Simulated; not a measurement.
# Y2Cl6, a composed functional: a self-consistent calculation at fixed positions

Program: an electronic-structure code (development build), plane waves with its own PAW datasets. The cell is a known structure type with other elements put in, at an estimated volume, with no exact symmetry. It was generated, and needn't be a real material.

## Input

Lengths are in Å, energies in eV and positions fractional. Keys for the starting density, mixing and convergence are left out.

```yaml
crystal:
  lattice:
    - [6.64138078, -0.03309041, 0.04233414]
    - [-3.34934706, 5.85211817, 0.04288187]
    - [-3.29366983, 2.02562963, 5.87203798]
  atoms:
    - { symbol: "Y", position: [0.984534, 0.982444, 0.008097] }
    - { symbol: "Y", position: [0.508787, 0.50671, 0.500227] }
    - { symbol: Cl, position: [0.149038, 0.65063, 0.265145] }
    - { symbol: Cl, position: [0.381746, 0.277708, 0.257695] }
    - { symbol: Cl, position: [0.745685, 0.847687, 0.272609] }
    - { symbol: Cl, position: [0.853111, 0.332826, 0.771325] }
    - { symbol: Cl, position: [0.654943, 0.729562, 0.76595] }
    - { symbol: Cl, position: [0.256333, 0.146648, 0.738579] }
kpoints:
  mp_grid: { grid: [4, 3, 3], shift: [0.5, 0.0, 0.5] }
magnetization:
  spin_polarized: false
scf:
  occupations: { method: cold, width: 0.2747 }
  lower_state_search: "off"
hamiltonian:
  pseudopotentials: { kind: paw }
  xc: { exchange: { b88: 0.74, pbe: 0.26 }, correlation: lyp }
basis:
  ecutwfc: 420
```

## Result

- Free energy: -14234.1552 eV per cell, -1779.2694 eV per atom (its zero depends on the PAW datasets)
- Energy extrapolated to zero smearing: -14234.1552 eV per cell
- Valence electrons: 64
- k-points at the start of the run: 18
- Spin: not polarised

Electrons near each atom are the smooth valence density's integral over a sphere (radii in Å: Y 1.40, Cl 1.28). The spheres may overlap, only waves up to 11 Å⁻¹ are summed, and the values aren't ionic charges.

| Atom | Electrons |
|---|---|
| Y 1 | 8.96 |
| Y 2 | 9.17 |
| Cl 3 | 6.33 |
| Cl 4 | 6.30 |
| Cl 5 | 6.38 |
| Cl 6 | 6.33 |
| Cl 7 | 6.33 |
| Cl 8 | 6.31 |

Long-wave Fourier components of the smooth valence density, as its integral over the cell times exp(-iG·r), in electrons:

| h k l | d, Å | Re | Im |
|---|---|---|---|
| 0 0 1 | 5.870 | -0.79 | -0.40 |
| 1 -1 -1 | 5.506 | -1.13 | 0.23 |
| 0 1 0 | 5.502 | -1.26 | 1.02 |
| 1 0 0 | 5.499 | -1.07 | 2.02 |
| 0 1 1 | 4.913 | 21.8 | 0.54 |
| 1 -1 0 | 4.842 | 22.2 | -0.64 |
| 1 0 -1 | 4.765 | 21.1 | 1.00 |
| 1 0 1 | 3.532 | 7.55 | 1.71 |
| 1 -1 -2 | 3.506 | 8.11 | 1.25 |
| 0 1 -1 | 3.478 | 5.83 | -0.46 |
| 1 -2 -1 | 3.371 | -1.35 | -0.35 |
| 1 1 0 | 3.341 | 2.49 | 1.45 |
| 2 -1 -1 | 3.320 | 1.99 | -0.23 |
| 0 1 2 | 3.045 | -0.60 | -0.30 |

This state isn't known to be the ground state.
